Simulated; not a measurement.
# Pt8U8, r2SCAN: a self-consistent calculation at fixed positions

Program: an electronic-structure code (development build), plane waves with its own PAW datasets. The cell matches entry 1538051 of the Crystallography Open Database, at 1.016 times its volume per atom.

## Input

Lengths are in Å, energies in eV and positions fractional. Keys for the starting density, mixing and convergence are left out.

```yaml
crystal:
  lattice:
    - [5.72924446, 0.0, 0.0]
    - [0.0, 10.81520533, 0.0]
    - [-0.98030388, 0.0, 5.67535941]
  atoms:
    - { symbol: Pt, position: [0.869, 0.42, 0.422] }
    - { symbol: Pt, position: [0.131, 0.92, 0.578] }
    - { symbol: U, position: [0.877, 0.688, 0.369] }
    - { symbol: U, position: [0.123, 0.188, 0.631] }
    - { symbol: Pt, position: [0.65, 0.25, 0.659] }
    - { symbol: Pt, position: [0.35, 0.75, 0.341] }
    - { symbol: Pt, position: [0.388, 0.441, 0.856] }
    - { symbol: Pt, position: [0.612, 0.941, 0.144] }
    - { symbol: Pt, position: [0.07, 0.248, 0.091] }
    - { symbol: Pt, position: [0.93, 0.748, 0.909] }
    - { symbol: U, position: [0.398, 0.722, 0.858] }
    - { symbol: U, position: [0.602, 0.222, 0.142] }
    - { symbol: U, position: [0.101, 0.0, 0.053] }
    - { symbol: U, position: [0.899, 0.5, 0.947] }
    - { symbol: U, position: [0.627, 0.979, 0.622] }
    - { symbol: U, position: [0.373, 0.479, 0.378] }
kpoints:
  mp_grid: { grid: [3, 2, 3], shift: [0.5, 0.5, 0.5] }
magnetization:
  spin_polarized: false
scf:
  occupations: { method: fermi_dirac }
  lower_state_search: standard
hamiltonian:
  pseudopotentials: { kind: paw }
  xc: r2scan
basis:
  ecutwfc: 500
```

## Result

- Free energy: -213093.0102 eV per cell, -13318.3131 eV per atom (its zero depends on the PAW datasets)
- Energy extrapolated to zero smearing: -213092.1599 eV per cell
- Valence electrons: 256
- k-points at the start of the run: 5
- Spin: not polarised

Electrons near each atom are the smooth valence density's integral over a sphere (radii in Å: Pt 1.40, U 1.40). The spheres may overlap, only waves up to 11 Å⁻¹ are summed, and the values aren't ionic charges.

| Atom | Electrons |
|---|---|
| Pt 1 | 17.23 |
| Pt 2 | 17.23 |
| U 3 | 10.92 |
| U 4 | 10.92 |
| Pt 5 | 17.20 |
| Pt 6 | 17.20 |
| Pt 7 | 17.14 |
| Pt 8 | 17.14 |
| Pt 9 | 17.27 |
| Pt 10 | 17.27 |
| U 11 | 10.92 |
| U 12 | 10.92 |
| U 13 | 10.95 |
| U 14 | 10.95 |
| U 15 | 10.90 |
| U 16 | 10.90 |

Long-wave Fourier components of the smooth valence density, as the integral over the cell of the density times exp(-iG·r), in electrons:

| h k l | d, Å | Re | Im |
|---|---|---|---|
| 0 0 1 | 5.675 | 4.80 | 0.00 |
| 1 0 0 | 5.646 | 7.73 | 0.00 |
| 0 2 0 | 5.408 | -15.7 | 29.6 |
| 0 1 1 | 5.026 | 7.25 | 0.12 |
| 0 1 -1 | 5.026 | -7.25 | -0.12 |
| 1 1 0 | 5.005 | 12.1 | -2.18 |
| 1 -1 0 | 5.005 | -12.1 | -2.18 |
| 1 0 -1 | 4.394 | 1.56 | 0.00 |
| 1 1 -1 | 4.071 | -1.95 | -3.66 |
| 1 -1 -1 | 4.071 | 1.95 | -3.66 |
| 0 2 1 | 3.915 | -6.13 | -8.22 |
| 0 2 -1 | 3.915 | -6.13 | -8.22 |
| 1 2 0 | 3.905 | -7.77 | -5.51 |
| 1 -2 0 | 3.905 | -7.77 | 5.51 |

This state isn't known to be the ground state.
